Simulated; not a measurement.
# Th2S2O2, r2SCAN: a self-consistent calculation at fixed positions

Program: an electronic-structure code (development build), plane waves with its own PAW datasets. The cell matches entry 4329799 of the Crystallography Open Database, at 0.990 times its volume per atom.

## Input

Lengths are in Å, energies in eV and positions fractional. Keys for the starting density, mixing and convergence are left out.

```yaml
crystal:
  lattice:
    - [3.944664, 0.0, 0.0]
    - [0.0, 3.944664, 0.0]
    - [0.0, 0.0, 6.724068]
  atoms:
    - { symbol: Th, position: [0.25, 0.25, 0.20075] }
    - { symbol: Th, position: [0.75, 0.75, 0.79925] }
    - { symbol: S, position: [0.25, 0.25, 0.6383] }
    - { symbol: S, position: [0.75, 0.75, 0.3617] }
    - { symbol: O, position: [0.75, 0.25, 0.0] }
    - { symbol: O, position: [0.25, 0.75, 0.0] }
kpoints:
  mp_grid: { grid: [5, 5, 3], shift: [0.0, 0.0, 0.5] }
magnetization:
  spin_polarized: false
scf:
  occupations: { method: fermi_dirac }
  lower_state_search: "off"
hamiltonian:
  pseudopotentials: { kind: paw }
  xc: r2scan
basis:
  ecutwfc: 500
```

## Result

- Free energy: -29452.8286 eV per cell, -4908.8048 eV per atom (its zero depends on the PAW datasets)
- Energy extrapolated to zero smearing: -29452.8286 eV per cell
- Valence electrons: 48
- k-points at the start of the run: 12
- Spin: not polarised

Electrons near each atom are the smooth valence density's integral over a sphere (radii in Å: Th 1.40, S 1.32, O 0.95). The spheres may overlap, only waves up to 11 Å⁻¹ are summed, and the values aren't ionic charges.

| Atom | Electrons |
|---|---|
| Th 1 | 8.52 |
| Th 2 | 8.52 |
| S 3 | 5.49 |
| S 4 | 5.49 |
| O 5 | 5.80 |
| O 6 | 5.80 |

Long-wave Fourier components of the smooth valence density, as its integral over the cell times exp(-iG·r), in electrons:

| h k l | d, Å | Re | Im |
|---|---|---|---|
| 0 0 1 | 6.724 | 10.3 | 0.00 |
| 0 1 1 | 3.402 | -4.11 | 0.00 |
| 0 1 -1 | 3.402 | 4.11 | 0.00 |
| 1 0 1 | 3.402 | -4.11 | 0.00 |
| 1 0 -1 | 3.402 | 4.11 | 0.00 |
| 0 0 2 | 3.362 | 0.95 | 0.00 |
| 1 1 0 | 2.789 | -2.63 | 0.00 |
| 1 -1 0 | 2.789 | 2.63 | 0.00 |
| 1 1 1 | 2.576 | 9.07 | 0.00 |
| 1 1 -1 | 2.576 | 9.07 | 0.00 |
| 1 -1 1 | 2.576 | -9.07 | 0.00 |
| 1 -1 -1 | 2.576 | -9.07 | 0.00 |
| 0 1 2 | 2.559 | -6.90 | 0.00 |
| 0 1 -2 | 2.559 | 6.90 | 0.00 |

This state isn't known to be the ground state.
